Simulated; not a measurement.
# Ni4O4, PBE: a self-consistent calculation at fixed positions

Program: an electronic-structure code (development build), plane waves with its own PAW datasets. The cell is disordered. It was generated, and needn't be a real material.

## Input

Lengths are in Å, energies in eV and positions fractional. Keys for the starting density, mixing and convergence are left out.

```yaml
crystal:
  lattice:
    - [5.565131, -0.425234, 0.341601]
    - [0.011553, 3.496049, 0.318353]
    - [0.22642, -0.609657, 4.464638]
  atoms:
    - { symbol: Ni, position: [0.011883, 0.803629, 0.639647] }
    - { symbol: Ni, position: [0.498249, 0.172531, 0.550782] }
    - { symbol: Ni, position: [0.241299, 0.148703, 0.086809] }
    - { symbol: Ni, position: [0.656856, 0.566768, 0.020003] }
    - { symbol: O, position: [0.012948, 0.629953, 0.168781] }
    - { symbol: O, position: [0.883698, 0.275649, 0.419621] }
    - { symbol: O, position: [0.336888, 0.670394, 0.334367] }
    - { symbol: O, position: [0.348505, 0.668022, 0.791544] }
kpoints:
  mp_grid: { grid: [3, 5, 4], shift: [0.5, 0.5, 0.5] }
magnetization:
  spin_polarized: false
scf:
  occupations: { method: fermi_dirac }
  lower_state_search: "off"
hamiltonian:
  pseudopotentials: { kind: paw }
  xc: pbe
basis:
  ecutwfc: 420
```

## Result

- Free energy: -25615.4339 eV per cell, -3201.9292 eV per atom (its zero depends on the PAW datasets)
- Energy extrapolated to zero smearing: -25615.2053 eV per cell
- Valence electrons: 96
- k-points at the start of the run: 30
- Spin: not polarised

Electrons near each atom are the smooth valence density's integral over a sphere (radii in Å: Ni 1.38, O 0.95). The spheres may overlap, only waves up to 11 Å⁻¹ are summed, and the values aren't ionic charges.

| Atom | Electrons |
|---|---|
| Ni 1 | 17.33 |
| Ni 2 | 17.34 |
| Ni 3 | 17.48 |
| Ni 4 | 17.28 |
| O 5 | 5.46 |
| O 6 | 5.44 |
| O 7 | 5.50 |
| O 8 | 5.49 |

Long-wave Fourier components of the smooth valence density, as its integral over the cell times exp(-iG·r), in electrons:

| h k l | d, Å | Re | Im |
|---|---|---|---|
| 1 0 0 | 5.540 | -4.70 | -9.96 |
| 0 0 1 | 4.476 | 0.77 | 0.39 |
| 1 0 1 | 3.702 | -6.80 | -0.69 |
| 0 1 0 | 3.500 | -1.63 | 2.14 |
| 1 0 -1 | 3.296 | 0.67 | -2.22 |
| 1 -1 0 | 3.046 | 9.49 | -32.5 |
| 1 1 0 | 2.880 | -0.94 | 1.44 |
| 0 1 -1 | 2.808 | -3.76 | -1.61 |
| 2 0 0 | 2.770 | 9.11 | -4.05 |
| 0 1 1 | 2.709 | -24.0 | 8.49 |
| 1 -1 1 | 2.640 | 31.8 | -0.51 |
| 2 0 1 | 2.491 | -32.5 | 1.15 |
| 1 1 1 | 2.457 | -23.6 | -23.7 |
| 1 -1 -1 | 2.412 | 17.0 | 3.60 |

This state isn't known to be the ground state.
